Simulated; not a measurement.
# Sb2Mn2Tm, r2SCAN: a self-consistent calculation at fixed positions

Program: an electronic-structure code (development build), plane waves with its own PAW datasets. The cell is a known structure type with other elements put in, at an estimated volume. It was generated, and needn't be a real material.

## Input

Lengths are in Å, energies in eV and positions fractional. Keys for the starting density, mixing and convergence are left out.

```yaml
crystal:
  lattice:
    - [2.24348049, 3.88581914, 0.0]
    - [-2.24348049, 3.88581914, 0.0]
    - [0.0, 0.0, 7.3940373]
  atoms:
    - { symbol: Sb, position: [0.3333, 0.3334, 0.26] }
    - { symbol: Sb, position: [0.6667, 0.6666, 0.74] }
    - { symbol: Mn, position: [0.3333, 0.3334, 0.62] }
    - { symbol: Mn, position: [0.6667, 0.6666, 0.38] }
    - { symbol: Tm, position: [0.0, 0.0, 0.0] }
kpoints:
  mp_grid: { grid: [5, 5, 3], shift: [0.0, 0.0, 0.5] }
magnetization:
  spin_polarized: false
scf:
  occupations: { method: gaussian, width: 0.0616 }
  lower_state_search: standard
hamiltonian:
  pseudopotentials: { kind: paw }
  xc: r2scan
basis:
  ecutwfc: 500
```

## Result

- Free energy: -33725.8280 eV per cell, -6745.1656 eV per atom (its zero depends on the PAW datasets)
- Energy extrapolated to zero smearing: -33725.8003 eV per cell
- Valence electrons: 83
- k-points at the start of the run: 24
- Spin: not polarised

Electrons near each atom are the smooth valence density's integral over a sphere (radii in Å: Sb 1.40, Mn 1.40, Tm 1.40). The spheres may overlap, only waves up to 11 Å⁻¹ are summed, and the values aren't ionic charges.

| Atom | Electrons |
|---|---|
| Sb 1 | 13.26 |
| Sb 2 | 13.26 |
| Mn 3 | 14.18 |
| Mn 4 | 14.18 |
| Tm 5 | 20.75 |

Long-wave Fourier components of the smooth valence density, as its integral over the cell times exp(-iG·r), in electrons:

| h k l | d, Å | Re | Im |
|---|---|---|---|
| 0 0 1 | 7.394 | -0.95 | 0.00 |
| 0 1 0 | 3.886 | -4.74 | 0.00 |
| 1 0 0 | 3.886 | -4.71 | 0.00 |
| 1 1 0 | 3.886 | -4.71 | 0.00 |
| 0 0 2 | 3.697 | -1.71 | 0.00 |
| 0 1 1 | 3.440 | 21.9 | 0.00 |
| 0 1 -1 | 3.440 | 29.4 | 0.00 |
| 1 0 1 | 3.440 | 21.9 | 0.00 |
| 1 0 -1 | 3.440 | 29.4 | 0.00 |
| 1 1 1 | 3.440 | 29.4 | 0.00 |
| 1 1 -1 | 3.440 | 21.9 | 0.00 |
| 0 1 2 | 2.678 | 7.31 | 0.00 |
| 0 1 -2 | 2.678 | 37.0 | 0.00 |
| 1 0 2 | 2.678 | 7.30 | 0.00 |

This state isn't known to be the ground state.
